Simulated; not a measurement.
# EuF2, LDA +U with spin-orbit coupling: a self-consistent calculation at fixed positions

Program: an electronic-structure code (development build), plane waves with its own PAW datasets. The cell is a known structure type with other elements put in, at an estimated volume, with no exact symmetry. It was generated, and needn't be a real material.

## Input

Lengths are in Å, energies in eV and positions fractional. Keys for the starting density, mixing and convergence are left out.

```yaml
crystal:
  lattice:
    - [0.0, 2.93222578, 2.93222578]
    - [2.93222578, 0.0, 2.93222578]
    - [2.93222578, 2.93222578, 0.0]
  atoms:
    - { symbol: Eu, position: [0.995246208, 0.007521359, 0.997673298] }
    - { symbol: F, position: [0.253693489, 0.250579434, 0.253311588] }
    - { symbol: F, position: [0.753766783, 0.763403252, 0.725155289] }
kpoints:
  mp_grid: { grid: [5, 5, 5], shift: [0.0, 0.0, 0.0] }
magnetization:
  noncollinear: true
  spin_orbit: true
scf:
  occupations: { method: fermi_dirac, width: 0.0189 }
hamiltonian:
  pseudopotentials: { kind: paw_fr }
  xc: lda
  hubbard:
    projectors: all-electron-ortho-atomic
    sites: [{ species: Eu, l: f, u: 6.94, j: 0.48 }]
basis:
  ecutwfc: 420
```

## Result

- Free energy: -10162.2296 eV per cell, -3387.4099 eV per atom (its zero depends on the PAW datasets)
- Energy extrapolated to zero smearing: -10162.2262 eV per cell
- Valence electrons: 31
- k-points at the start of the run: 63
- Spin: spinor wavefunctions, with every site's spin moment under 0.01 μB

Electrons near each atom are the smooth valence density's integral over a sphere (radii in Å: Eu 1.40, F 0.96). The spheres may overlap, only waves up to 11 Å⁻¹ are summed, and the values aren't ionic charges.

| Atom | Electrons |
|---|---|
| Eu 1 | 14.55 |
| F 2 | 6.68 |
| F 3 | 6.68 |

Eigenvalues of the Hubbard occupation matrices (spin and orbital together):

- Eu 1 4f: 0.00 0.00 0.00 0.00 0.01 0.01 0.17 0.17 1.00 1.00 1.00 1.00 1.00 1.00

Long-wave Fourier components of the smooth valence density, as its integral over the cell times exp(-iG·r), in electrons:

| h k l | d, Å | Re | Im |
|---|---|---|---|
| 0 1 0 | 3.386 | 11.0 | -0.52 |
| 1 0 0 | 3.386 | 10.5 | 0.32 |
| 0 0 1 | 3.386 | 9.49 | 0.08 |
| 1 1 1 | 3.386 | 11.1 | -0.03 |
| 0 1 1 | 2.932 | -1.38 | -0.56 |
| 1 0 1 | 2.932 | -1.35 | -0.06 |
| 1 1 0 | 2.932 | -1.36 | 0.56 |
| 0 1 -1 | 2.073 | 14.4 | -1.30 |
| 1 0 -1 | 2.073 | 14.4 | -0.66 |
| 1 1 2 | 2.073 | 14.4 | 0.63 |
| 1 2 1 | 2.073 | 14.5 | -0.67 |
| 1 -1 0 | 2.073 | 14.5 | 0.65 |
| 2 1 1 | 2.073 | 14.5 | -0.02 |
| 0 2 1 | 1.768 | 4.77 | -0.38 |

A later search on this cell and these settings reached a lower state, so the state above isn't the ground state.
